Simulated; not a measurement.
# Si4Ag4Gd2, r2SCAN: a self-consistent calculation at fixed positions

Program: an electronic-structure code (development build), plane waves with its own PAW datasets. The cell is strained, with displaced atoms. It was generated, and needn't be a real material.

## Input

Lengths are in Å, energies in eV and positions fractional. Keys for the starting density, mixing and convergence are left out.

```yaml
crystal:
  lattice:
    - [0.031736, 7.995458, -0.041564]
    - [4.029262, 0.015868, -0.008911]
    - [2.034059, 2.033606, -5.231323]
  atoms:
    - { symbol: Si, position: [0.191285, 0.363315, 0.253566], spin: 0.0 }
    - { symbol: Si, position: [0.68645, 0.378965, 0.257808], spin: 0.0 }
    - { symbol: Si, position: [0.302408, 0.61628, 0.748931], spin: 0.0 }
    - { symbol: Si, position: [0.807636, 0.609516, 0.751963], spin: 0.0 }
    - { symbol: Ag, position: [0.371991, 0.26096, 0.501183], spin: 0.0 }
    - { symbol: Ag, position: [0.871972, 0.255215, 0.495204], spin: 0.0 }
    - { symbol: Ag, position: [0.127529, 0.754715, 0.499532], spin: 0.0 }
    - { symbol: Ag, position: [0.62224, 0.744116, 0.498499], spin: 0.0 }
    - { symbol: Gd, position: [0.996746, 0.033421, 0.984862], spin: 7.0 }
    - { symbol: Gd, position: [0.495467, 0.000308, 0.006659], spin: -7.0 }
kpoints:
  mp_grid: { grid: [3, 5, 4], shift: [0.0, 0.0, 0.5] }
magnetization:
  spin_polarized: true
scf:
  occupations: { method: fermi_dirac, width: 0.0359 }
hamiltonian:
  pseudopotentials: { kind: paw }
  xc: r2scan
basis:
  ecutwfc: 500
```

## Result

- Free energy: -51665.8832 eV per cell, -5166.5883 eV per atom (its zero depends on the PAW datasets)
- Energy extrapolated to zero smearing: -51665.8795 eV per cell
- Valence electrons: 128
- k-points at the start of the run: 30
- Spin: collinear
- Total spin moment of the cell: about 0.0 μB

Electrons near each atom are the smooth valence density's integral over a sphere (radii in Å: Si 1.40, Ag 1.40, Gd 1.40). The spheres may overlap, only waves up to 11 Å⁻¹ are summed, and the values aren't ionic charges. The spin moments are the program's own, from other spheres that don't overlap.

| Atom | Electrons | Spin moment, μB |
|---|---|---|
| Si 1 | 3.81 | 0.00 |
| Si 2 | 3.86 | 0.00 |
| Si 3 | 3.84 | 0.00 |
| Si 4 | 3.75 | 0.00 |
| Ag 5 | 18.70 | 0.00 |
| Ag 6 | 18.65 | 0.00 |
| Ag 7 | 18.69 | 0.00 |
| Ag 8 | 18.65 | 0.00 |
| Gd 9 | 15.73 | 7.08 |
| Gd 10 | 15.72 | -7.09 |

Long-wave Fourier components of the smooth valence density, as its integral over the cell times exp(-iG·r), in electrons:

| h k l | d, Å | Re | Im |
|---|---|---|---|
| 1 0 0 | 7.440 | -0.40 | -0.61 |
| 1 0 1 | 5.274 | 0.86 | 2.07 |
| 0 0 1 | 5.216 | -36.6 | 0.21 |
| 0 1 1 | 3.764 | 21.0 | -2.16 |
| 0 1 0 | 3.753 | 17.5 | -2.85 |
| 2 0 1 | 3.746 | 20.9 | 1.79 |
| 2 0 0 | 3.720 | 18.0 | 0.99 |
| 1 0 -1 | 3.684 | -0.08 | -1.25 |
| 1 1 1 | 3.562 | -2.03 | -0.55 |
| 1 -1 0 | 3.535 | 0.43 | 2.27 |
| 1 1 0 | 3.193 | 1.07 | -3.07 |
| 1 -1 -1 | 3.187 | -1.03 | 0.60 |
| 2 1 1 | 2.849 | -25.2 | -0.56 |
| 2 -1 0 | 2.827 | -25.4 | 0.85 |

This state isn't known to be the ground state.
